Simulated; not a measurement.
# LaO6N3, RPBE: a self-consistent calculation at fixed positions

Program: an electronic-structure code (development build), plane waves with its own PAW datasets. The cell is a slab in vacuum. It was generated, and needn't be a real material.

## Input

Lengths are in Å, energies in eV and positions fractional. Keys for the starting density, mixing and convergence are left out.

```yaml
crystal:
  lattice:
    - [6.032519, 0.0, 0.0]
    - [-2.654746, 5.429367, 0.0]
    - [0.0, 0.0, 20.64326688]
  atoms:
    - { symbol: La, position: [0.104133, 0.09463, 0.48241349] }
    - { symbol: O, position: [0.474805, 0.065602, 0.46065785] }
    - { symbol: O, position: [0.072645, 0.470167, 0.46122383] }
    - { symbol: O, position: [0.769773, 0.756345, 0.53368971] }
    - { symbol: O, position: [0.991289, 0.232292, 0.58824347] }
    - { symbol: O, position: [0.253326, 0.979604, 0.58801267] }
    - { symbol: O, position: [0.444764, 0.435568, 0.54191037] }
    - { symbol: "N", position: [0.53958, 0.003358, 0.41303256] }
    - { symbol: "N", position: [0.003643, 0.543878, 0.41175653] }
    - { symbol: "N", position: [0.601716, 0.591811, 0.51060071] }
kpoints:
  mp_grid: { grid: [4, 4, 1], shift: [0.0, 0.0, 0.0] }
magnetization:
  spin_polarized: false
scf:
  occupations: { method: methfessel_paxton, width: 0.0644 }
  lower_state_search: "off"
hamiltonian:
  pseudopotentials: { kind: paw }
  xc: rpbe
efield:
  axis: 3
  dipole_correction: true
basis:
  ecutwfc: 420
```

## Result

- Free energy: -10815.2074 eV per cell, -1081.5207 eV per atom (its zero depends on the PAW datasets)
- Energy extrapolated to zero smearing: -10815.2071 eV per cell
- Valence electrons: 62
- k-points at the start of the run: 10
- Spin: not polarised

Electrons near each atom are the smooth valence density's integral over a sphere (radii in Å: La 1.40, O 0.95, N 1.02). The spheres may overlap, only waves up to 11 Å⁻¹ are summed, and the values aren't ionic charges.

| Atom | Electrons |
|---|---|
| La 1 | 8.23 |
| O 2 | 6.06 |
| O 3 | 5.88 |
| O 4 | 6.16 |
| O 5 | 5.20 |
| O 6 | 5.19 |
| O 7 | 6.06 |
| N 8 | 5.40 |
| N 9 | 5.10 |
| N 10 | 6.59 |

Long-wave Fourier components of the smooth valence density, as its integral over the cell times exp(-iG·r), in electrons:

| h k l | d, Å | Re | Im |
|---|---|---|---|
| 0 0 1 | 20.643 | -57.2 | 0.36 |
| 0 0 2 | 10.322 | 44.3 | -0.52 |
| 0 0 3 | 6.881 | -27.3 | 0.31 |
| 0 1 0 | 5.429 | 3.71 | -5.41 |
| 1 0 0 | 5.419 | 3.21 | -5.95 |
| 0 1 1 | 5.251 | -1.65 | 5.83 |
| 0 1 -1 | 5.251 | -4.06 | 3.62 |
| 1 0 1 | 5.242 | -1.22 | 6.01 |
| 1 0 -1 | 5.242 | -3.64 | 4.34 |
| 0 0 4 | 5.161 | 11.1 | 0.33 |
| 1 -1 0 | 5.122 | 4.54 | -1.18 |
| 1 -1 1 | 4.971 | -5.56 | 9.35 |
| 1 -1 -1 | 4.971 | -5.79 | -7.06 |
| 0 1 2 | 4.805 | -0.88 | -4.28 |

This state isn't known to be the ground state.
